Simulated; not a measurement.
# NaYbS2, PBE: a self-consistent calculation at fixed positions

Program: an electronic-structure code (development build), plane waves with its own PAW datasets. The cell is a known structure type with other elements put in, then strained and with its atoms displaced. It was generated, and needn't be a real material.

## Input

Lengths are in Å, energies in eV and positions fractional. Keys for the starting density, mixing and convergence are left out.

```yaml
crystal:
  lattice:
    - [2.014983, 3.493541, 0.027015]
    - [-2.006027, 3.48837, -0.027425]
    - [0.089931, -2.327705, 6.609792]
  atoms:
    - { symbol: Na, position: [0.998706, 0.976426, 0.989666] }
    - { symbol: Yb, position: [0.586262, 0.454724, 0.509696] }
    - { symbol: S, position: [0.303702, 0.175605, 0.736803] }
    - { symbol: S, position: [0.735137, 0.724035, 0.259016] }
kpoints:
  mp_grid: { grid: [5, 5, 3], shift: [0.5, 0.0, 0.5] }
magnetization:
  spin_polarized: false
scf:
  occupations: { method: fermi_dirac }
  lower_state_search: "off"
hamiltonian:
  pseudopotentials: { kind: paw }
  xc: pbe
basis:
  ecutwfc: 420
```

## Result

- Free energy: -17091.6440 eV per cell, -4272.9110 eV per atom (its zero depends on the PAW datasets)
- Energy extrapolated to zero smearing: -17091.5341 eV per cell
- Valence electrons: 45
- k-points at the start of the run: 38
- Spin: not polarised

Electrons near each atom are the smooth valence density's integral over a sphere (radii in Å: Na 1.40, Yb 1.40, S 1.32). The spheres may overlap, only waves up to 11 Å⁻¹ are summed, and the values aren't ionic charges.

| Atom | Electrons |
|---|---|
| Na 1 | 8.28 |
| Yb 2 | 21.95 |
| S 3 | 5.36 |
| S 4 | 5.30 |

Long-wave Fourier components of the smooth valence density, as its integral over the cell times exp(-iG·r), in electrons:

| h k l | d, Å | Re | Im |
|---|---|---|---|
| 0 0 1 | 6.608 | -14.1 | 1.83 |
| 1 0 0 | 3.449 | -9.50 | 9.32 |
| 1 1 -1 | 3.438 | -9.39 | 4.26 |
| 0 1 0 | 3.413 | -8.94 | -3.59 |
| 0 1 -1 | 3.308 | 17.2 | 4.54 |
| 0 0 2 | 3.304 | 17.8 | -1.38 |
| 1 1 0 | 3.292 | 17.4 | -4.54 |
| 1 0 -1 | 3.266 | 16.2 | -7.55 |
| 1 0 1 | 2.885 | 24.6 | -9.13 |
| 1 1 -2 | 2.854 | 26.9 | -1.17 |
| 0 1 1 | 2.816 | 26.0 | 6.35 |
| 0 1 -2 | 2.647 | -7.58 | -5.86 |
| 1 1 1 | 2.620 | -8.06 | 6.12 |
| 1 0 -2 | 2.588 | -5.99 | 5.14 |

This state isn't known to be the ground state.
